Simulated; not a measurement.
# Ba3MgNb2O9, PBE: a self-consistent calculation at fixed positions

Program: an electronic-structure code (development build), plane waves with its own PAW datasets. The cell is a slab in vacuum. It was generated, and needn't be a real material.

## Input

Lengths are in Å, energies in eV and positions fractional. Keys for the starting density, mixing and convergence are left out.

```yaml
crystal:
  lattice:
    - [6.825958, 0.0, 0.0]
    - [0.147538, 5.659466, 0.0]
    - [0.0, 0.0, 21.15692939]
  atoms:
    - { symbol: Ba, position: [0.668028, 0.297278, 0.40458619] }
    - { symbol: Ba, position: [0.34553, 0.307185, 0.56091446] }
    - { symbol: Ba, position: [0.017123, 0.806362, 0.48048212] }
    - { symbol: Mg, position: [0.508723, 0.800885, 0.47740158] }
    - { symbol: Nb, position: [0.180187, 0.291619, 0.40243872] }
    - { symbol: Nb, position: [0.834151, 0.312184, 0.55609594] }
    - { symbol: O, position: [0.010679, 0.303434, 0.48008435] }
    - { symbol: O, position: [0.031368, 0.571374, 0.59800594] }
    - { symbol: O, position: [0.015038, 0.07295, 0.59824038] }
    - { symbol: O, position: [0.345836, 0.80965, 0.5584333] }
    - { symbol: O, position: [0.334232, 0.552939, 0.44054141] }
    - { symbol: O, position: [0.330433, 0.056735, 0.43808371] }
    - { symbol: O, position: [0.687136, 0.066656, 0.51876768] }
    - { symbol: O, position: [0.679166, 0.793593, 0.40175962] }
    - { symbol: O, position: [0.680484, 0.543821, 0.52163878] }
kpoints:
  mp_grid: { grid: [3, 3, 1], shift: [0.0, 0.5, 0.0] }
magnetization:
  spin_polarized: false
scf:
  occupations: { method: fermi_dirac }
  lower_state_search: "off"
hamiltonian:
  pseudopotentials: { kind: paw }
  xc: pbe
efield:
  axis: 3
  dipole_correction: true
basis:
  ecutwfc: 420
```

## Result

- Free energy: -33988.4701 eV per cell, -2265.8980 eV per atom (its zero depends on the PAW datasets)
- Energy extrapolated to zero smearing: -33988.2546 eV per cell
- Valence electrons: 120
- k-points at the start of the run: 5
- Spin: not polarised

Electrons near each atom are the smooth valence density's integral over a sphere (radii in Å: Ba 1.40, Mg 1.40, Nb 1.40, O 0.95). The spheres may overlap, only waves up to 11 Å⁻¹ are summed, and the values aren't ionic charges.

| Atom | Electrons |
|---|---|
| Ba 1 | 7.40 |
| Ba 2 | 7.39 |
| Ba 3 | 7.43 |
| Mg 4 | 9.90 |
| Nb 5 | 11.81 |
| Nb 6 | 12.14 |
| O 7 | 5.73 |
| O 8 | 5.42 |
| O 9 | 5.50 |
| O 10 | 5.46 |
| O 11 | 5.64 |
| O 12 | 5.73 |
| O 13 | 5.71 |
| O 14 | 5.54 |
| O 15 | 5.79 |

Long-wave Fourier components of the smooth valence density, as its integral over the cell times exp(-iG·r), in electrons:

| h k l | d, Å | Re | Im |
|---|---|---|---|
| 0 0 1 | 21.157 | -108 | -5.35 |
| 0 0 2 | 10.579 | 76.9 | 7.57 |
| 0 0 3 | 7.052 | -38.4 | -5.77 |
| 1 0 0 | 6.824 | 1.92 | -1.45 |
| 1 0 1 | 6.494 | -2.52 | 8.56 |
| 1 0 -1 | 6.494 | 1.51 | -7.33 |
| 1 0 2 | 5.734 | 1.54 | -11.1 |
| 1 0 -2 | 5.734 | -7.40 | 14.4 |
| 0 1 0 | 5.660 | -4.26 | -12.7 |
| 0 1 1 | 5.467 | 2.33 | 9.68 |
| 0 1 -1 | 5.467 | 4.61 | 10.4 |
| 0 0 4 | 5.289 | 5.05 | 1.47 |
| 0 1 2 | 4.990 | -0.90 | -2.30 |
| 0 1 -2 | 4.990 | -2.00 | -4.35 |

This state isn't known to be the ground state.
